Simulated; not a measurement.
# LiLuO4Bi2, a composed functional: a self-consistent calculation at fixed positions

Program: an electronic-structure code (development build), plane waves with its own PAW datasets. The cell is a known structure type with other elements put in, at an estimated volume. It was generated, and needn't be a real material.

## Input

Lengths are in Å, energies in eV and positions fractional. Keys for the starting density, mixing and convergence are left out.

```yaml
crystal:
  lattice:
    - [3.601788, 0.0, 0.0]
    - [0.0, 3.601788, 0.0]
    - [0.0, 0.0, 8.861631]
  atoms:
    - { symbol: Li, position: [0.0, 0.0, 0.5] }
    - { symbol: Lu, position: [0.0, 0.0, 0.0] }
    - { symbol: O, position: [0.5, 0.0, 0.862] }
    - { symbol: O, position: [0.0, 0.5, 0.862] }
    - { symbol: O, position: [0.5, 0.0, 0.138] }
    - { symbol: O, position: [0.0, 0.5, 0.138] }
    - { symbol: Bi, position: [0.5, 0.5, 0.7423] }
    - { symbol: Bi, position: [0.5, 0.5, 0.2577] }
kpoints:
  mp_grid: { grid: [5, 5, 2], shift: [0.5, 0.5, 0.5] }
magnetization:
  spin_polarized: false
scf:
  occupations: { method: fermi_dirac, width: 0.0546 }
  lower_state_search: "off"
hamiltonian:
  pseudopotentials: { kind: paw }
  xc: { exchange: r2scan, correlation: pbesol }
basis:
  ecutwfc: 500
```

## Result

- Free energy: -42093.9761 eV per cell, -5261.7470 eV per atom (its zero depends on the PAW datasets)
- Energy extrapolated to zero smearing: -42093.9688 eV per cell
- Valence electrons: 82
- k-points at the start of the run: 6
- Spin: not polarised

Electrons near each atom are the smooth valence density's integral over a sphere (radii in Å: Li 1.40, Lu 1.40, O 0.95, Bi 1.40). The spheres may overlap, only waves up to 11 Å⁻¹ are summed, and the values aren't ionic charges.

| Atom | Electrons |
|---|---|
| Li 1 | 2.49 |
| Lu 2 | 23.52 |
| O 3 | 5.94 |
| O 4 | 5.94 |
| O 5 | 5.94 |
| O 6 | 5.94 |
| Bi 7 | 13.11 |
| Bi 8 | 13.11 |

Long-wave Fourier components of the smooth valence density, as its integral over the cell times exp(-iG·r), in electrons:

| h k l | d, Å | Re | Im |
|---|---|---|---|
| 0 0 1 | 8.862 | 34.6 | 0.00 |
| 0 0 2 | 4.431 | -1.90 | 0.00 |
| 0 1 0 | 3.602 | 2.38 | 0.00 |
| 1 0 0 | 3.602 | 2.38 | 0.00 |
| 0 1 1 | 3.337 | 17.4 | 0.00 |
| 0 1 -1 | 3.337 | 17.4 | 0.00 |
| 1 0 1 | 3.337 | 17.4 | 0.00 |
| 1 0 -1 | 3.337 | 17.4 | 0.00 |
| 0 0 3 | 2.954 | 2.24 | 0.00 |
| 0 1 2 | 2.795 | 32.8 | 0.00 |
| 0 1 -2 | 2.795 | 32.8 | 0.00 |
| 1 0 2 | 2.795 | 32.8 | 0.00 |
| 1 0 -2 | 2.795 | 32.8 | 0.00 |
| 1 1 0 | 2.547 | 13.9 | 0.00 |

This state isn't known to be the ground state.
